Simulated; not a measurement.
# MnCo2Sn, PBE: a self-consistent calculation at fixed positions

Program: an electronic-structure code (development build), plane waves with its own PAW datasets. The cell is a known structure type with other elements put in, at an estimated volume. It was generated, and needn't be a real material.

## Input

Lengths are in Å, energies in eV and positions fractional. Keys for the starting density, mixing and convergence are left out.

```yaml
crystal:
  lattice:
    - [0.0, 3.02197, 3.02197]
    - [3.02197, 0.0, 3.02197]
    - [3.02197, 3.02197, 0.0]
  atoms:
    - { symbol: Mn, position: [0.5, 0.5, 0.5] }
    - { symbol: Co, position: [0.75, 0.75, 0.75] }
    - { symbol: Sn, position: [0.0, 0.0, 0.0] }
    - { symbol: Co, position: [0.25, 0.25, 0.25] }
kpoints:
  mp_grid: { grid: [5, 5, 5], shift: [0.0, 0.0, 0.0] }
magnetization:
  spin_polarized: false
scf:
  occupations: { method: fermi_dirac }
  lower_state_search: "off"
hamiltonian:
  pseudopotentials: { kind: paw }
  xc: pbe
basis:
  ecutwfc: 420
```

## Result

- Free energy: -20174.0331 eV per cell, -5043.5083 eV per atom (its zero depends on the PAW datasets)
- Energy extrapolated to zero smearing: -20173.8154 eV per cell
- Valence electrons: 63
- k-points at the start of the run: 10
- Spin: not polarised

Electrons near each atom are the smooth valence density's integral over a sphere (radii in Å: Mn 1.40, Co 1.39, Sn 1.40). The spheres may overlap, only waves up to 11 Å⁻¹ are summed, and the values aren't ionic charges.

| Atom | Electrons |
|---|---|
| Mn 1 | 14.56 |
| Co 2 | 16.77 |
| Sn 3 | 12.61 |
| Co 4 | 16.77 |

Long-wave Fourier components of the smooth valence density, as its integral over the cell times exp(-iG·r), in electrons:

| h k l | d, Å | Re | Im |
|---|---|---|---|
| 0 0 1 | 3.490 | -2.15 | 0.00 |
| 0 1 0 | 3.490 | -2.15 | 0.00 |
| 1 0 0 | 3.490 | -2.15 | 0.00 |
| 1 1 1 | 3.490 | -2.15 | 0.00 |
| 0 1 1 | 3.022 | -6.71 | 0.00 |
| 1 0 1 | 3.022 | -6.71 | 0.00 |
| 1 1 0 | 3.022 | -6.71 | 0.00 |
| 0 1 -1 | 2.137 | 33.8 | 0.00 |
| 1 0 -1 | 2.137 | 33.8 | 0.00 |
| 1 1 2 | 2.137 | 33.8 | 0.00 |
| 1 -1 0 | 2.137 | 33.8 | 0.00 |
| 1 2 1 | 2.137 | 33.8 | 0.00 |
| 2 1 1 | 2.137 | 33.8 | 0.00 |
| 0 1 2 | 1.822 | -2.16 | 0.00 |

This state isn't known to be the ground state.
